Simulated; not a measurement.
# Te8Au2Rb2, PBE: a self-consistent calculation at fixed positions

Program: an electronic-structure code (development build), plane waves with its own PAW datasets. The cell is a known structure type with other elements put in, then strained and with its atoms displaced. It was generated, and needn't be a real material.

## Input

Lengths are in Å, energies in eV and positions fractional. Keys for the starting density, mixing and convergence are left out.

```yaml
crystal:
  lattice:
    - [6.453298, 0.079431, 6.319793]
    - [-0.082587, 5.896765, 0.161347]
    - [-3.999467, 0.216311, 6.441839]
  atoms:
    - { symbol: Te, position: [0.142416, 0.916598, 0.238528] }
    - { symbol: Te, position: [0.367895, 0.468541, 0.251094] }
    - { symbol: Te, position: [0.895131, 0.973877, 0.763471] }
    - { symbol: Te, position: [0.578417, 0.546025, 0.772612] }
    - { symbol: Te, position: [0.174351, 0.241016, 0.845009] }
    - { symbol: Te, position: [0.341494, 0.794938, 0.637181] }
    - { symbol: Te, position: [0.847192, 0.72791, 0.104798] }
    - { symbol: Te, position: [0.656549, 0.207198, 0.360369] }
    - { symbol: Au, position: [0.988299, 0.026935, 0.012459] }
    - { symbol: Au, position: [0.504534, 0.496624, 0.499437] }
    - { symbol: Rb, position: [0.992707, 0.423092, 0.481247] }
    - { symbol: Rb, position: [0.538911, 0.987192, 0.050891] }
kpoints:
  mp_grid: { grid: [2, 3, 3], shift: [0.5, 0.5, 0.0] }
magnetization:
  spin_polarized: false
scf:
  occupations: { method: fermi_dirac }
  lower_state_search: "off"
hamiltonian:
  pseudopotentials: { kind: paw }
  xc: pbe
basis:
  ecutwfc: 420
```

## Result

- Free energy: -88665.8511 eV per cell, -7388.8209 eV per atom (its zero depends on the PAW datasets)
- Energy extrapolated to zero smearing: -88665.7167 eV per cell
- Valence electrons: 184
- k-points at the start of the run: 9
- Spin: not polarised

Electrons near each atom are the smooth valence density's integral over a sphere (radii in Å: Te 1.40, Au 1.40, Rb 1.40). The spheres may overlap, only waves up to 11 Å⁻¹ are summed, and the values aren't ionic charges.

| Atom | Electrons |
|---|---|
| Te 1 | 14.15 |
| Te 2 | 14.13 |
| Te 3 | 14.37 |
| Te 4 | 14.24 |
| Te 5 | 14.37 |
| Te 6 | 14.13 |
| Te 7 | 14.51 |
| Te 8 | 14.29 |
| Au 9 | 18.98 |
| Au 10 | 18.58 |
| Rb 11 | 7.49 |
| Rb 12 | 7.54 |

Long-wave Fourier components of the smooth valence density, as its integral over the cell times exp(-iG·r), in electrons:

| h k l | d, Å | Re | Im |
|---|---|---|---|
| 1 0 0 | 8.816 | -2.93 | -3.45 |
| 0 0 1 | 7.392 | 4.73 | -1.99 |
| 1 0 1 | 6.388 | 38.9 | 5.53 |
| 0 1 0 | 5.889 | 5.69 | 4.18 |
| 1 0 -1 | 5.141 | 37.7 | 4.69 |
| 1 1 0 | 4.909 | 49.7 | 2.31 |
| 1 -1 0 | 4.885 | 51.3 | 2.33 |
| 0 1 1 | 4.739 | 34.0 | 6.16 |
| 0 1 -1 | 4.484 | 38.3 | 3.72 |
| 1 1 1 | 4.448 | 5.27 | 0.99 |
| 2 0 0 | 4.408 | 26.0 | 2.14 |
| 1 -1 1 | 4.221 | 8.40 | 14.8 |
| 2 0 1 | 4.209 | -4.94 | 8.24 |
| 1 -1 -1 | 3.945 | 49.0 | -15.6 |

This state isn't known to be the ground state.
